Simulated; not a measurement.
# GaSi7Se8Zr8, a composed functional: a self-consistent calculation at fixed positions

Program: an electronic-structure code (development build), plane waves with its own PAW datasets. The cell is a crystal's, with a point defect. It was generated, and needn't be a real material.

## Input

Lengths are in Å, energies in eV and positions fractional. Keys for the starting density, mixing and convergence are left out.

```yaml
crystal:
  lattice:
    - [7.078127, 3.641044, -0.061954]
    - [-0.016268, 7.314624, -0.080171]
    - [3.517907, -0.100605, 8.397328]
  atoms:
    - { symbol: Ga, position: [0.986831, 0.025168, 0.014938] }
    - { symbol: Si, position: [0.004226, 0.496554, 0.008572] }
    - { symbol: Si, position: [0.510368, 0.250552, 0.00359] }
    - { symbol: Si, position: [0.490112, 0.746791, 0.986771] }
    - { symbol: Si, position: [0.251398, 0.123597, 0.012195] }
    - { symbol: Si, position: [0.249533, 0.639163, 0.992417] }
    - { symbol: Si, position: [0.748618, 0.365159, 0.006401] }
    - { symbol: Si, position: [0.757613, 0.878929, 0.995235] }
    - { symbol: Se, position: [0.448911, 0.269139, 0.63647] }
    - { symbol: Se, position: [0.418875, 0.791836, 0.617664] }
    - { symbol: Se, position: [0.939766, 0.045128, 0.638601] }
    - { symbol: Se, position: [0.951039, 0.53748, 0.616236] }
    - { symbol: Se, position: [0.320568, 0.105186, 0.372352] }
    - { symbol: Se, position: [0.324475, 0.563138, 0.364963] }
    - { symbol: Se, position: [0.816413, 0.344923, 0.379041] }
    - { symbol: Se, position: [0.807524, 0.844136, 0.37262] }
    - { symbol: Zr, position: [0.122537, 0.443341, 0.263874] }
    - { symbol: Zr, position: [0.12538, 0.942178, 0.245758] }
    - { symbol: Zr, position: [0.630464, 0.184282, 0.245475] }
    - { symbol: Zr, position: [0.642299, 0.666027, 0.250994] }
    - { symbol: Zr, position: [0.127935, 0.191026, 0.747031] }
    - { symbol: Zr, position: [0.114213, 0.686485, 0.737098] }
    - { symbol: Zr, position: [0.647798, 0.429205, 0.742425] }
    - { symbol: Zr, position: [0.661072, 0.924016, 0.722819] }
kpoints:
  mp_grid: { grid: [3, 3, 2], shift: [0.0, 0.5, 0.5] }
magnetization:
  spin_polarized: false
scf:
  occupations: { method: gaussian, width: 0.0204 }
  lower_state_search: "off"
hamiltonian:
  pseudopotentials: { kind: paw }
  xc: { exchange: r2scan, correlation: pbe }
basis:
  ecutwfc: 500
```

## Result

- Free energy: -85667.9930 eV per cell, -3569.4997 eV per atom (its zero depends on the PAW datasets)
- Energy extrapolated to zero smearing: -85667.9919 eV per cell
- Valence electrons: 265
- k-points at the start of the run: 9
- Spin: not polarised

Electrons near each atom are the smooth valence density's integral over a sphere (radii in Å: Ga 1.40, Si 1.40, Se 1.40, Zr 1.40). The spheres may overlap, only waves up to 11 Å⁻¹ are summed, and the values aren't ionic charges.

| Atom | Electrons |
|---|---|
| Ga 1 | 12.61 |
| Si 2 | 3.57 |
| Si 3 | 3.59 |
| Si 4 | 3.59 |
| Si 5 | 3.59 |
| Si 6 | 3.57 |
| Si 7 | 3.73 |
| Si 8 | 3.56 |
| Se 9 | 15.28 |
| Se 10 | 15.22 |
| Se 11 | 15.40 |
| Se 12 | 15.43 |
| Se 13 | 15.26 |
| Se 14 | 15.34 |
| Se 15 | 15.30 |
| Se 16 | 15.32 |
| Zr 17 | 10.14 |
| Zr 18 | 10.07 |
| Zr 19 | 10.24 |
| Zr 20 | 10.05 |
| Zr 21 | 10.08 |
| Zr 22 | 10.10 |
| Zr 23 | 10.07 |
| Zr 24 | 10.05 |

Long-wave Fourier components of the smooth valence density, as the integral over the cell of the density times exp(-iG·r), in electrons:

| h k l | d, Å | Re | Im |
|---|---|---|---|
| 0 0 1 | 8.407 | -51.5 | -1.65 |
| 1 0 0 | 6.544 | 12.3 | 3.55 |
| 1 0 1 | 6.516 | 8.43 | 3.42 |
| 1 1 0 | 6.396 | 7.21 | 2.75 |
| 0 1 0 | 6.373 | 7.42 | -6.55 |
| 0 1 -1 | 5.672 | 11.2 | -4.40 |
| 1 1 1 | 5.561 | 13.8 | -0.58 |
| 1 1 -1 | 4.722 | 14.0 | -3.37 |
| 0 1 1 | 4.639 | 9.12 | 2.37 |
| 1 0 -1 | 4.409 | 9.12 | -1.98 |
| 1 0 2 | 4.383 | 6.20 | -3.30 |
| 0 0 2 | 4.203 | -41.8 | -6.26 |
| 1 -1 1 | 3.952 | 11.6 | -2.98 |
| 2 1 1 | 3.925 | 6.53 | -4.07 |

This state isn't known to be the ground state.
